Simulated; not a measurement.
# O3LaV, r2SCAN with spin-orbit coupling: a self-consistent calculation at fixed positions

Program: an electronic-structure code (development build), plane waves with its own PAW datasets. The cell is a known structure type with other elements put in, then strained and with its atoms displaced. It was generated, and needn't be a real material.

## Input

Lengths are in Å, energies in eV and positions fractional. Keys for the starting density, mixing and convergence are left out.

```yaml
crystal:
  lattice:
    - [3.868263, 0.067897, 0.044789]
    - [0.067897, 3.915119, -0.024529]
    - [0.044789, -0.024529, 3.777201]
  atoms:
    - { symbol: O, position: [0.502816, 0.500415, 0.99343] }
    - { symbol: O, position: [0.007025, 0.504131, 0.501356] }
    - { symbol: O, position: [0.506318, 0.006811, 0.472887] }
    - { symbol: La, position: [0.999695, 0.995786, 0.01572] }
    - { symbol: V, position: [0.479333, 0.493292, 0.495442], spin: 2, spin_axis: [0.99978, 0.01755, 0.01158] }
kpoints:
  mp_grid: { grid: [5, 5, 5], shift: [0.0, 0.5, 0.0] }
magnetization:
  noncollinear: true
  spin_orbit: true
scf:
  occupations: { method: gaussian, width: 0.04 }
hamiltonian:
  pseudopotentials: { kind: paw_fr }
  xc: r2scan
basis:
  ecutwfc: 500
```

## Result

- Free energy: -10880.5820 eV per cell, -2176.1164 eV per atom (its zero depends on the PAW datasets)
- Energy extrapolated to zero smearing: -10880.5811 eV per cell
- Valence electrons: 42
- k-points at the start of the run: 125
- Spin: spinor wavefunctions
- Total spin moment of the cell: about (2.0, 0.0, 0.0) μB

Electrons near each atom are the smooth valence density's integral over a sphere (radii in Å: O 0.95, La 1.40, V 1.40). The spheres may overlap, only waves up to 11 Å⁻¹ are summed, and the values aren't ionic charges. The spin moments are the program's own, under a smooth weight round each atom that overlaps its neighbours', so an atom can show some of a neighbour's spin and they needn't add up to the total.

| Atom | Electrons | Spin moment (x, y, z), μB |
|---|---|---|
| O 1 | 5.83 | 0.21, 0.00, 0.00 |
| O 2 | 5.82 | 0.22, 0.00, 0.00 |
| O 3 | 5.80 | 0.24, 0.00, 0.00 |
| La 4 | 8.13 | 0.07, 0.00, 0.00 |
| V 5 | 13.71 | 1.56, 0.03, 0.02 |

Long-wave Fourier components of the smooth valence density, as the integral over the cell of the density times exp(-iG·r), in electrons:

| h k l | d, Å | Re | Im |
|---|---|---|---|
| 0 1 0 | 3.913 | -9.06 | -0.33 |
| 1 0 0 | 3.866 | -9.04 | -1.17 |
| 0 0 1 | 3.776 | -9.08 | -1.45 |
| 1 1 0 | 2.800 | 6.99 | 2.05 |
| 0 1 -1 | 2.736 | 6.95 | 1.56 |
| 1 0 1 | 2.734 | 6.73 | 1.59 |
| 1 -1 0 | 2.703 | 6.70 | 0.60 |
| 0 1 1 | 2.699 | 6.74 | -0.55 |
| 1 0 -1 | 2.670 | 6.50 | 0.62 |
| 1 1 1 | 2.257 | 6.43 | -1.36 |
| 1 1 -1 | 2.241 | 6.16 | -2.02 |
| 1 -1 1 | 2.225 | 6.12 | -0.40 |
| 1 -1 -1 | 2.171 | 5.81 | -1.04 |
| 0 2 0 | 1.956 | 15.6 | 0.10 |

This state isn't known to be the ground state.
